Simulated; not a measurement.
# Fe2I4, PBE: a self-consistent calculation at fixed positions

Program: an electronic-structure code (development build), plane waves with its own PAW datasets. The cell is strained, with displaced atoms. It was generated, and needn't be a real material.

## Input

Lengths are in Å, energies in eV and positions fractional. Keys for the starting density, mixing and convergence are left out.

```yaml
crystal:
  lattice:
    - [6.19195, 3.518294, -0.116786]
    - [-2.112754, 3.602767, -0.026411]
    - [1.9641, 3.465987, 6.751618]
  atoms:
    - { symbol: Fe, position: [0.993854, 0.979112, 0.996315] }
    - { symbol: Fe, position: [0.522429, 0.510291, 0.979502] }
    - { symbol: I, position: [0.036206, 0.403141, 0.278075] }
    - { symbol: I, position: [0.533335, 0.875113, 0.267912] }
    - { symbol: I, position: [0.453113, 0.177908, 0.724429] }
    - { symbol: I, position: [0.970904, 0.659156, 0.753037] }
kpoints:
  mp_grid: { grid: [3, 5, 3], shift: [0.5, 0.0, 0.0] }
magnetization:
  spin_polarized: false
scf:
  occupations: { method: gaussian, width: 0.2468 }
  lower_state_search: "off"
hamiltonian:
  pseudopotentials: { kind: paw }
  xc: pbe
basis:
  ecutwfc: 420
```

## Result

- Free energy: -39009.0862 eV per cell, -6501.5144 eV per atom (its zero depends on the PAW datasets)
- Energy extrapolated to zero smearing: -39008.8901 eV per cell
- Valence electrons: 100
- k-points at the start of the run: 23
- Spin: not polarised

Electrons near each atom are the smooth valence density's integral over a sphere (radii in Å: Fe 1.40, I 1.40). The spheres may overlap, only waves up to 11 Å⁻¹ are summed, and the values aren't ionic charges.

| Atom | Electrons |
|---|---|
| Fe 1 | 15.01 |
| Fe 2 | 14.90 |
| I 3 | 15.00 |
| I 4 | 14.99 |
| I 5 | 14.99 |
| I 6 | 15.02 |

Long-wave Fourier components of the smooth valence density, as its integral over the cell times exp(-iG·r), in electrons:

| h k l | d, Å | Re | Im |
|---|---|---|---|
| 0 0 1 | 6.820 | 23.0 | 2.30 |
| 1 0 0 | 6.398 | 0.47 | 0.75 |
| 1 0 1 | 6.227 | 2.93 | 2.76 |
| 0 1 0 | 4.008 | -2.75 | 3.49 |
| 0 1 1 | 3.978 | 1.98 | 3.39 |
| 1 0 -1 | 3.890 | 0.74 | 3.83 |
| 1 0 2 | 3.776 | -1.16 | 6.37 |
| 1 -1 0 | 3.624 | 4.47 | -5.99 |
| 1 1 1 | 3.580 | 1.37 | 6.26 |
| 2 0 1 | 3.559 | 0.19 | -0.62 |
| 0 0 2 | 3.410 | -19.3 | 7.00 |
| 1 -1 -1 | 3.208 | -11.6 | -11.9 |
| 1 1 0 | 3.207 | -10.2 | 5.46 |
| 2 0 0 | 3.199 | 61.0 | -1.69 |

This state isn't known to be the ground state.
